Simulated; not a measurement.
# Ge2Mo6, PBE: a self-consistent calculation at fixed positions

Program: an electronic-structure code (development build), plane waves with its own PAW datasets. The cell is a known structure type with other elements put in, at an estimated volume. It was generated, and needn't be a real material.

## Input

Lengths are in Å, energies in eV and positions fractional. Keys for the starting density, mixing and convergence are left out.

```yaml
crystal:
  lattice:
    - [5.01208, 0.0, 0.0]
    - [0.0, 5.01208, 0.0]
    - [0.0, 0.0, 5.01208]
  atoms:
    - { symbol: Ge, position: [0.0, 0.0, 0.0] }
    - { symbol: Ge, position: [0.5, 0.5, 0.5] }
    - { symbol: Mo, position: [0.25, 0.0, 0.5] }
    - { symbol: Mo, position: [0.5, 0.75, 0.0] }
    - { symbol: Mo, position: [0.75, 0.0, 0.5] }
    - { symbol: Mo, position: [0.5, 0.25, 0.0] }
    - { symbol: Mo, position: [0.0, 0.5, 0.75] }
    - { symbol: Mo, position: [0.0, 0.5, 0.25] }
kpoints:
  mp_grid: { grid: [4, 4, 4], shift: [0.0, 0.0, 0.0] }
magnetization:
  spin_polarized: false
scf:
  occupations: { method: fermi_dirac, width: 0.0422 }
  lower_state_search: "off"
hamiltonian:
  pseudopotentials: { kind: paw }
  xc: pbe
basis:
  ecutwfc: 420
```

## Result

- Free energy: -38327.1159 eV per cell, -4790.8895 eV per atom (its zero depends on the PAW datasets)
- Energy extrapolated to zero smearing: -38327.0971 eV per cell
- Valence electrons: 112
- k-points at the start of the run: 10
- Spin: not polarised

Electrons near each atom are the smooth valence density's integral over a sphere (radii in Å: Ge 1.40, Mo 1.40). The spheres may overlap, only waves up to 11 Å⁻¹ are summed, and the values aren't ionic charges.

| Atom | Electrons |
|---|---|
| Ge 1 | 13.31 |
| Ge 2 | 13.31 |
| Mo 3 | 12.76 |
| Mo 4 | 12.76 |
| Mo 5 | 12.76 |
| Mo 6 | 12.76 |
| Mo 7 | 12.76 |
| Mo 8 | 12.76 |

Long-wave Fourier components of the smooth valence density, as its integral over the cell times exp(-iG·r), in electrons:

| h k l | d, Å | Re | Im |
|---|---|---|---|
| 0 1 1 | 3.544 | 3.03 | 0.00 |
| 0 1 -1 | 3.544 | 3.03 | 0.00 |
| 1 0 1 | 3.544 | 3.03 | 0.00 |
| 1 0 -1 | 3.544 | 3.03 | 0.00 |
| 1 1 0 | 3.544 | 3.03 | 0.00 |
| 1 -1 0 | 3.544 | 3.03 | 0.00 |
| 0 0 2 | 2.506 | 29.8 | 0.00 |
| 0 2 0 | 2.506 | 29.8 | 0.00 |
| 2 0 0 | 2.506 | 29.8 | 0.00 |
| 0 1 2 | 2.241 | 21.0 | 0.00 |
| 0 1 -2 | 2.241 | 21.0 | 0.00 |
| 0 2 1 | 2.241 | -21.0 | 0.00 |
| 0 2 -1 | 2.241 | -21.0 | 0.00 |
| 1 0 2 | 2.241 | -21.0 | 0.00 |

This state isn't known to be the ground state.
